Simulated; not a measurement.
# SmCl2, r2SCAN +U: a self-consistent calculation at fixed positions

Program: an electronic-structure code (development build), plane waves with its own PAW datasets. The cell is a known structure type with other elements put in, at an estimated volume. It was generated, and needn't be a real material.

## Input

Lengths are in Å, energies in eV and positions fractional. Keys for the starting density, mixing and convergence are left out.

```yaml
crystal:
  lattice:
    - [0.0, 3.47878822, 3.47878822]
    - [3.47878822, 0.0, 3.47878822]
    - [3.47878822, 3.47878822, 0.0]
  atoms:
    - { symbol: Sm, position: [0.0, 0.0, 0.0], spin: 6.0 }
    - { symbol: Cl, position: [0.25, 0.25, 0.25] }
    - { symbol: Cl, position: [0.75, 0.75, 0.75] }
kpoints:
  mp_grid: { grid: [5, 5, 5], shift: [0.0, 0.0, 0.0] }
magnetization:
  spin_polarized: true
scf:
  occupations: { method: fermi_dirac }
hamiltonian:
  pseudopotentials: { kind: paw }
  xc: r2scan
  hubbard:
    projectors: all-electron-ortho-atomic
    sites: [{ species: Sm, l: f, u_eff: 2.89 }]
basis:
  ecutwfc: 500
```

## Result

- Free energy: -10433.3630 eV per cell, -3477.7877 eV per atom (its zero depends on the PAW datasets)
- Energy extrapolated to zero smearing: -10433.3630 eV per cell
- Valence electrons: 30
- k-points at the start of the run: 10
- Spin: collinear
- Total spin moment of the cell: about 6.0 μB

Electrons near each atom are the smooth valence density's integral over a sphere (radii in Å: Sm 1.40, Cl 1.28). The spheres may overlap, only waves up to 11 Å⁻¹ are summed, and the values aren't ionic charges. The spin moments are the program's own, from other spheres that don't overlap.

| Atom | Electrons | Spin moment, μB |
|---|---|---|
| Sm 1 | 13.74 | 5.90 |
| Cl 2 | 6.28 | -0.02 |
| Cl 3 | 6.28 | -0.02 |

Eigenvalues of the Hubbard occupation matrices (spin up; spin down):

- Sm 1 4f: 0.01 0.99 0.99 0.99 1.00 1.00 1.00; 0.00 0.00 0.00 0.00 0.00 0.00 0.01

Long-wave Fourier components of the smooth valence density, as the integral over the cell of the density times exp(-iG·r), in electrons:

| h k l | d, Å | Re | Im |
|---|---|---|---|
| 0 0 1 | 4.017 | 11.0 | 0.00 |
| 0 1 0 | 4.017 | 11.0 | 0.00 |
| 1 0 0 | 4.017 | 11.0 | 0.00 |
| 1 1 1 | 4.017 | 11.0 | 0.00 |
| 0 1 1 | 3.479 | 1.47 | 0.00 |
| 1 0 1 | 3.479 | 1.47 | 0.00 |
| 1 1 0 | 3.479 | 1.47 | 0.00 |
| 0 1 -1 | 2.460 | 12.2 | 0.00 |
| 1 0 -1 | 2.460 | 12.2 | 0.00 |
| 1 1 2 | 2.460 | 12.2 | 0.00 |
| 1 2 1 | 2.460 | 12.2 | 0.00 |
| 1 -1 0 | 2.460 | 12.2 | 0.00 |
| 2 1 1 | 2.460 | 12.2 | 0.00 |
| 0 1 2 | 2.098 | 5.77 | 0.00 |

This state isn't known to be the ground state. An open f shell has many self-consistent states, and a run often ends in a higher one.
